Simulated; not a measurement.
# Re2Te4Ni4, HSE06: a self-consistent calculation at fixed positions

Program: an electronic-structure code (development build), plane waves with its own PAW datasets. The cell is a known structure type with other elements put in, at an estimated volume. It was generated, and needn't be a real material.

## Input

Lengths are in Å, energies in eV and positions fractional. Keys for the starting density, mixing and convergence are left out.

```yaml
crystal:
  lattice:
    - [3.771882, 0.0, 0.0]
    - [-1.885941, 3.266549, 0.0]
    - [0.0, 0.0, 15.108791]
  atoms:
    - { symbol: Re, position: [0.3333, 0.6667, 0.25] }
    - { symbol: Re, position: [0.6666, 0.3333, 0.75] }
    - { symbol: Te, position: [0.3333, 0.6667, 0.58729] }
    - { symbol: Te, position: [0.6666, 0.3333, 0.08729] }
    - { symbol: Te, position: [0.3333, 0.6667, 0.91271] }
    - { symbol: Te, position: [0.6667, 0.3334, 0.41271] }
    - { symbol: Ni, position: [0.0, 0.0, 0.1658] }
    - { symbol: Ni, position: [0.0, 0.0, 0.6658] }
    - { symbol: Ni, position: [0.0, 0.0, 0.3342] }
    - { symbol: Ni, position: [0.0, 0.0, 0.8342] }
kpoints:
  mp_grid: { grid: [3, 3, 1], shift: [0, 0, 0] }
magnetization:
  spin_polarized: false
scf:
  occupations: { method: fermi_dirac }
hamiltonian:
  pseudopotentials: { kind: paw }
  xc: hse06
basis:
  ecutwfc: 420
```

## Result

The hybrid ran on the mesh above. Its free energy and density were then corrected to a 6×6×2 mesh, by adding the change that a PBE run showed between the two meshes.

- Free energy: -73024.1364 eV per cell, -7302.4136 eV per atom (its zero depends on the PAW datasets)
- Valence electrons: 166
- k-points at the start of the run: 5
- Spin: not polarised

Electrons near each atom are the smooth valence density's integral over a sphere (radii in Å: Re 1.40, Te 1.40, Ni 1.38). The spheres may overlap, only waves up to 11 Å⁻¹ are summed, and the values aren't ionic charges.

| Atom | Electrons |
|---|---|
| Re 1 | 13.45 |
| Re 2 | 13.45 |
| Te 3 | 14.16 |
| Te 4 | 14.17 |
| Te 5 | 14.17 |
| Te 6 | 14.16 |
| Ni 7 | 18.29 |
| Ni 8 | 18.29 |
| Ni 9 | 18.29 |
| Ni 10 | 18.29 |

Long-wave Fourier components of the smooth valence density, as its integral over the cell times exp(-iG·r), in electrons:

| h k l | d, Å | Re | Im |
|---|---|---|---|
| 0 0 2 | 7.554 | -34.2 | 0.00 |
| 0 0 4 | 3.777 | -37.1 | 0.00 |
| 0 1 0 | 3.267 | 28.0 | 0.00 |
| 1 0 0 | 3.267 | 28.0 | -0.01 |
| 1 -1 0 | 3.267 | 28.0 | -0.01 |
| 0 1 1 | 3.193 | -2.70 | 0.00 |
| 0 1 -1 | 3.193 | 2.71 | -0.01 |
| 1 0 1 | 3.193 | 2.70 | 0.00 |
| 1 0 -1 | 3.193 | -2.71 | 0.00 |
| 1 -1 1 | 3.193 | -2.70 | 0.00 |
| 1 -1 -1 | 3.193 | 2.70 | 0.00 |
| 0 1 2 | 2.998 | -27.2 | 0.00 |
| 0 1 -2 | 2.998 | -27.2 | 0.01 |
| 1 0 2 | 2.998 | -27.2 | 0.01 |

This state isn't known to be the ground state.
